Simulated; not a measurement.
# CoMnO2, PBE: a self-consistent calculation at fixed positions

Program: an electronic-structure code (development build), plane waves with its own PAW datasets. The cell is a known structure type with other elements put in, at an estimated volume. It was generated, and needn't be a real material.

## Input

Lengths are in Å, energies in eV and positions fractional. Keys for the starting density, mixing and convergence are left out.

```yaml
crystal:
  lattice:
    - [0.0, 2.823397, 0.0]
    - [2.706897, -1.411698, 0.0]
    - [1.455469, 0.0, -5.587614]
  atoms:
    - { symbol: Co, position: [0.5, 0.0, 0.5], spin: 2.59, spin_axis: [0.0, 0.0, 1.0] }
    - { symbol: Mn, position: [0.0, 0.0, 0.0], spin: 3.88, spin_axis: [0.86603, 0.0, 0.5] }
    - { symbol: O, position: [0.416, 0.832, 0.857] }
    - { symbol: O, position: [0.584, 0.168, 0.143] }
kpoints:
  mp_grid: { grid: [7, 7, 3], shift: [0.0, 0.0, 0.5] }
magnetization:
  noncollinear: true
  spin_orbit: false
scf:
  occupations: { method: fermi_dirac, width: 0.0302 }
hamiltonian:
  pseudopotentials: { kind: paw }
  xc: pbe
basis:
  ecutwfc: 420
```

## Result

The moments were held by a constraint that the input above leaves out: spin_locking {"lock_directions": true}.

- Free energy: -10157.2912 eV per cell, -2539.3228 eV per atom (its zero depends on the PAW datasets)
- Energy extrapolated to zero smearing: -10157.2836 eV per cell
- Valence electrons: 44
- k-points at the start of the run: 44
- Spin: spinor wavefunctions
- Total spin moment of the cell: about (2.8, 0.0, 3.3) μB

Electrons near each atom are the smooth valence density's integral over a sphere (radii in Å: Co 1.39, Mn 1.40, O 0.95). The spheres may overlap, only waves up to 11 Å⁻¹ are summed, and the values aren't ionic charges. The spin moments are the program's own, under a smooth weight round each atom that overlaps its neighbours', so an atom can show some of a neighbour's spin and they needn't add up to the total.

| Atom | Electrons | Spin moment (x, y, z), μB |
|---|---|---|
| Co 1 | 16.37 | 0.02, 0.00, 1.71 |
| Mn 2 | 16.77 | 2.48, 0.00, 1.44 |
| O 3 | 5.89 | 0.57, 0.00, 0.39 |
| O 4 | 5.89 | 0.57, 0.00, 0.39 |

Long-wave Fourier components of the smooth valence density, as its integral over the cell times exp(-iG·r), in electrons:

| h k l | d, Å | Re | Im |
|---|---|---|---|
| 0 0 1 | 5.588 | 4.62 | 0.00 |
| 0 0 2 | 2.794 | 20.1 | 0.00 |
| 0 1 1 | 2.642 | -5.21 | 0.00 |
| 0 1 0 | 2.619 | 25.0 | 0.00 |
| 1 0 0 | 2.485 | -8.81 | 0.00 |
| 1 -1 0 | 2.485 | -8.81 | 0.00 |
| 1 0 1 | 2.379 | 18.6 | 0.00 |
| 1 -1 -1 | 2.379 | 18.6 | 0.00 |
| 0 1 2 | 2.209 | 12.0 | 0.00 |
| 1 0 -1 | 2.176 | 12.1 | 0.00 |
| 1 -1 1 | 2.176 | 12.1 | 0.00 |
| 0 1 -1 | 2.171 | 4.53 | 0.00 |
| 1 0 2 | 1.978 | 2.02 | 0.00 |
| 1 -1 -2 | 1.978 | 2.02 | 0.00 |
